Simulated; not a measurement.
# Ba2CuBrO2, a composed functional: a self-consistent calculation at fixed positions

Program: an electronic-structure code (development build), plane waves with its own PAW datasets. The cell is strained, with displaced atoms. It was generated, and needn't be a real material.

## Input

Lengths are in Å, energies in eV and positions fractional. Keys for the starting density, mixing and convergence are left out.

```yaml
crystal:
  lattice:
    - [4.195016, 0.055096, -0.005846]
    - [-2.049794, 3.678882, 0.012038]
    - [-2.094993, 1.232037, 9.77073]
  atoms:
    - { symbol: Ba, position: [0.750745, 0.257159, 0.246447] }
    - { symbol: Ba, position: [0.254986, 0.765745, 0.757234] }
    - { symbol: Cu, position: [0.50311, 0.49572, 0.501907], spin: 1.0 }
    - { symbol: Br, position: [0.999557, 0.001962, 0.997407] }
    - { symbol: O, position: [0.424682, 0.550073, 0.311566] }
    - { symbol: O, position: [0.560248, 0.446885, 0.679934] }
kpoints:
  mp_grid: { grid: [3, 3, 1], shift: [0, 0, 0] }
magnetization:
  spin_polarized: true
scf:
  occupations: { method: gaussian, width: 0.0471 }
hamiltonian:
  pseudopotentials: { kind: paw }
  xc:
    exchange: pbe
    correlation: pbe
    exx: { coeff: 0.36, omega: 0.281 }
basis:
  ecutwfc: 420
```

## Result

The hybrid ran on the mesh above. Its free energy and density were then corrected to a 5×5×2 mesh, by adding the change that a PBE run showed between the two meshes.

- Free energy: -22464.5412 eV per cell, -3744.0902 eV per atom (its zero depends on the PAW datasets)
- Valence electrons: 58
- k-points at the start of the run: 5
- Spin: collinear, with every site's spin moment under 0.01 μB

Electrons near each atom are the smooth valence density's integral over a sphere (radii in Å: Ba 1.40, Cu 1.40, Br 1.40, O 0.95). The spheres may overlap, only waves up to 11 Å⁻¹ are summed, and the values aren't ionic charges.

| Atom | Electrons |
|---|---|
| Ba 1 | 7.40 |
| Ba 2 | 7.39 |
| Cu 3 | 19.29 |
| Br 4 | 6.17 |
| O 5 | 5.71 |
| O 6 | 5.75 |

Long-wave Fourier components of the smooth valence density, as its integral over the cell times exp(-iG·r), in electrons:

| h k l | d, Å | Re | Im |
|---|---|---|---|
| 0 0 1 | 9.765 | -16.1 | 0.18 |
| 0 0 2 | 4.882 | 1.82 | -0.35 |
| 0 1 0 | 3.674 | -21.4 | -0.59 |
| 1 0 0 | 3.662 | -21.3 | -0.12 |
| 0 1 1 | 3.596 | 17.2 | 1.27 |
| 1 -1 -1 | 3.585 | -21.6 | 0.40 |
| 1 0 -1 | 3.579 | 17.9 | 0.03 |
| 1 -1 0 | 3.501 | 17.7 | -0.85 |
| 0 1 -1 | 3.300 | 27.6 | -0.01 |
| 1 0 1 | 3.296 | 26.6 | -0.65 |
| 0 0 3 | 3.255 | -3.41 | 1.50 |
| 1 -1 -2 | 3.244 | 26.3 | 0.19 |
| 0 1 2 | 3.139 | -8.53 | 0.34 |
| 1 0 -2 | 3.123 | -9.13 | -0.18 |

This state isn't known to be the ground state.
